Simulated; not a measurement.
# Ta2Te8, r2SCAN: a self-consistent calculation at fixed positions

Program: an electronic-structure code (development build), plane waves with its own PAW datasets. The cell is strained, with displaced atoms. It was generated, and needn't be a real material.

## Input

Lengths are in Å, energies in eV and positions fractional. Keys for the starting density, mixing and convergence are left out.

```yaml
crystal:
  lattice:
    - [6.305419, -0.000178, -3.4e-05]
    - [-0.000178, 6.304935, 0.000508]
    - [-3.5e-05, 0.000531, 6.59053]
  atoms:
    - { symbol: Ta, position: [0.011365, 0.997245, 0.195124] }
    - { symbol: Ta, position: [0.001017, 0.969841, 0.751161] }
    - { symbol: Te, position: [0.142624, 0.358425, 0.999432] }
    - { symbol: Te, position: [0.669647, 0.136827, 0.975667] }
    - { symbol: Te, position: [0.866399, 0.652389, 0.018844] }
    - { symbol: Te, position: [0.327004, 0.843591, 0.984058] }
    - { symbol: Te, position: [0.841344, 0.344353, 0.518394] }
    - { symbol: Te, position: [0.319862, 0.151775, 0.514119] }
    - { symbol: Te, position: [0.163356, 0.661154, 0.504011] }
    - { symbol: Te, position: [0.671146, 0.836443, 0.491106] }
kpoints:
  mp_grid: { grid: [3, 3, 3], shift: [0.0, 0.0, 0.5] }
magnetization:
  spin_polarized: false
scf:
  occupations: { method: gaussian, width: 0.0944 }
  lower_state_search: "off"
hamiltonian:
  pseudopotentials: { kind: paw }
  xc: r2scan
basis:
  ecutwfc: 500
```

## Result

- Free energy: -75847.4562 eV per cell, -7584.7456 eV per atom (its zero depends on the PAW datasets)
- Energy extrapolated to zero smearing: -75847.4494 eV per cell
- Valence electrons: 154
- k-points at the start of the run: 14
- Spin: not polarised

Electrons near each atom are the smooth valence density's integral over a sphere (radii in Å: Ta 1.40, Te 1.40). The spheres may overlap, only waves up to 11 Å⁻¹ are summed, and the values aren't ionic charges.

| Atom | Electrons |
|---|---|
| Ta 1 | 11.32 |
| Ta 2 | 11.36 |
| Te 3 | 14.29 |
| Te 4 | 14.24 |
| Te 5 | 14.37 |
| Te 6 | 14.32 |
| Te 7 | 14.10 |
| Te 8 | 14.13 |
| Te 9 | 14.17 |
| Te 10 | 14.13 |

Long-wave Fourier components of the smooth valence density, as the integral over the cell of the density times exp(-iG·r), in electrons:

| h k l | d, Å | Re | Im |
|---|---|---|---|
| 0 0 1 | 6.590 | 3.72 | 5.02 |
| 1 0 0 | 6.305 | 28.7 | -2.05 |
| 0 1 0 | 6.305 | 21.7 | 4.67 |
| 0 1 1 | 4.556 | 5.53 | 3.08 |
| 1 0 -1 | 4.556 | 4.94 | 0.61 |
| 1 0 1 | 4.556 | 6.25 | -1.43 |
| 0 1 -1 | 4.556 | 0.80 | -1.78 |
| 1 -1 0 | 4.459 | -12.5 | -1.55 |
| 1 1 0 | 4.458 | -9.59 | 1.55 |
| 1 -1 -1 | 3.693 | -3.67 | 5.02 |
| 1 1 1 | 3.693 | 1.34 | 6.46 |
| 1 -1 1 | 3.693 | -2.12 | -2.91 |
| 1 1 -1 | 3.693 | 3.82 | 0.46 |
| 0 0 2 | 3.295 | 66.4 | -5.28 |

This state isn't known to be the ground state.
